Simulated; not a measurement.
# Pb2S2, PBEsol: a self-consistent calculation at fixed positions

Program: an electronic-structure code (development build), plane waves with its own PAW datasets. The cell is strained, with displaced atoms. It was generated, and needn't be a real material.

## Input

Lengths are in Å, energies in eV and positions fractional. Keys for the starting density, mixing and convergence are left out.

```yaml
crystal:
  lattice:
    - [-2.995115, 0.038268, 2.937463]
    - [2.990492, -0.012549, 2.93284]
    - [-0.050817, 6.115931, 0.025718]
  atoms:
    - { symbol: Pb, position: [0.007538, 0.994698, 0.984361], spin: 0.25 }
    - { symbol: Pb, position: [0.509456, 0.506886, 0.507236], spin: 0.25 }
    - { symbol: S, position: [0.010419, 0.008672, 0.505598], spin: 0.25 }
    - { symbol: S, position: [0.493238, 0.498454, 0.983531], spin: 0.25 }
kpoints:
  mp_grid: { grid: [4, 4, 3], shift: [0.5, 0.5, 0.0] }
magnetization:
  spin_polarized: true
scf:
  occupations: { method: fermi_dirac, width: 0.0422 }
hamiltonian:
  pseudopotentials: { kind: paw }
  xc: pbesol
basis:
  ecutwfc: 420
total_charge: -1.0
```

## Result

- Free energy: -25272.7453 eV per cell, -6318.1863 eV per atom (its zero depends on the PAW datasets)
- Energy extrapolated to zero smearing: -25272.7358 eV per cell
- Valence electrons: 41
- k-points at the start of the run: 24
- Spin: collinear, with every site's spin moment under 0.01 μB

Electrons near each atom are the smooth valence density's integral over a sphere (radii in Å: Pb 1.40, S 1.32). The spheres may overlap, only waves up to 11 Å⁻¹ are summed, and the values aren't ionic charges.

| Atom | Electrons |
|---|---|
| Pb 1 | 11.98 |
| Pb 2 | 11.98 |
| S 3 | 5.28 |
| S 4 | 5.28 |

Long-wave Fourier components of the smooth valence density, as its integral over the cell times exp(-iG·r), in electrons:

| h k l | d, Å | Re | Im |
|---|---|---|---|
| 0 0 1 | 6.115 | -0.07 | 2.36 |
| 1 0 0 | 4.194 | 0.00 | -0.31 |
| 0 1 0 | 4.188 | 0.00 | 0.49 |
| 1 0 1 | 3.488 | 10.5 | -0.60 |
| 0 1 -1 | 3.464 | 10.5 | -0.17 |
| 0 1 1 | 3.446 | 10.4 | 0.28 |
| 1 0 -1 | 3.430 | 10.3 | -1.04 |
| 0 0 2 | 3.058 | 20.4 | 1.16 |
| 1 -1 0 | 2.993 | 20.1 | -0.65 |
| 1 1 0 | 2.935 | 19.6 | -1.02 |
| 1 -1 1 | 2.706 | -0.01 | 0.93 |
| 1 -1 -1 | 2.670 | -0.10 | -1.55 |
| 1 1 1 | 2.655 | 0.05 | 2.16 |
| 1 1 -1 | 2.637 | -0.02 | -0.28 |

This state isn't known to be the ground state.
